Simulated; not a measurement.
# YbGe2GaAl, r2SCAN: a self-consistent calculation at fixed positions

Program: an electronic-structure code (development build), plane waves with its own PAW datasets. The cell is a crystal's, with a point defect. It was generated, and needn't be a real material.

## Input

Lengths are in Å, energies in eV and positions fractional. Keys for the starting density, mixing and convergence are left out.

```yaml
crystal:
  lattice:
    - [2.032786, 3.584956, -0.0226]
    - [-2.055691, 3.59818, -0.005493]
    - [-0.028937, -0.027436, 7.011387]
  atoms:
    - { symbol: Yb, position: [0.984959, 0.998115, 0.994058] }
    - { symbol: Ge, position: [0.323653, 0.340366, 0.247632] }
    - { symbol: Ge, position: [0.597484, 0.70824, 0.716864] }
    - { symbol: Ga, position: [0.386412, 0.271695, 0.594953] }
    - { symbol: Al, position: [0.646786, 0.625817, 0.348673] }
kpoints:
  mp_grid: { grid: [5, 5, 3], shift: [0.0, 0.0, 0.0] }
magnetization:
  spin_polarized: false
scf:
  occupations: { method: fermi_dirac }
  lower_state_search: "off"
hamiltonian:
  pseudopotentials: { kind: paw }
  xc: r2scan
basis:
  ecutwfc: 500
```

## Result

- Free energy: -26743.6149 eV per cell, -5348.7230 eV per atom (its zero depends on the PAW datasets)
- Energy extrapolated to zero smearing: -26743.5595 eV per cell
- Valence electrons: 68
- k-points at the start of the run: 38
- Spin: not polarised

Electrons near each atom are the smooth valence density's integral over a sphere (radii in Å: Yb 1.40, Ge 1.40, Ga 1.40, Al 1.40). The spheres may overlap, only waves up to 11 Å⁻¹ are summed, and the values aren't ionic charges.

| Atom | Electrons |
|---|---|
| Yb 1 | 22.02 |
| Ge 2 | 13.40 |
| Ge 3 | 13.29 |
| Ga 4 | 12.30 |
| Al 5 | 2.23 |

Long-wave Fourier components of the smooth valence density, as its integral over the cell times exp(-iG·r), in electrons:

| h k l | d, Å | Re | Im |
|---|---|---|---|
| 0 0 1 | 7.011 | 8.29 | 5.46 |
| 1 1 0 | 3.591 | 3.22 | 8.48 |
| 0 1 0 | 3.563 | 7.50 | -7.62 |
| 1 0 0 | 3.543 | -3.58 | -7.52 |
| 0 0 2 | 3.506 | 0.82 | -11.7 |
| 1 1 -1 | 3.207 | 8.87 | -1.88 |
| 1 1 1 | 3.186 | 34.8 | -2.67 |
| 0 1 1 | 3.181 | 6.25 | 8.61 |
| 1 0 -1 | 3.177 | 35.5 | 11.7 |
| 0 1 -1 | 3.172 | 31.2 | 2.35 |
| 1 0 1 | 3.148 | 13.6 | -1.51 |
| 1 1 -2 | 2.518 | 16.8 | -2.45 |
| 1 0 -2 | 2.506 | 26.0 | -7.11 |
| 0 1 2 | 2.503 | 16.4 | -0.14 |

This state isn't known to be the ground state.
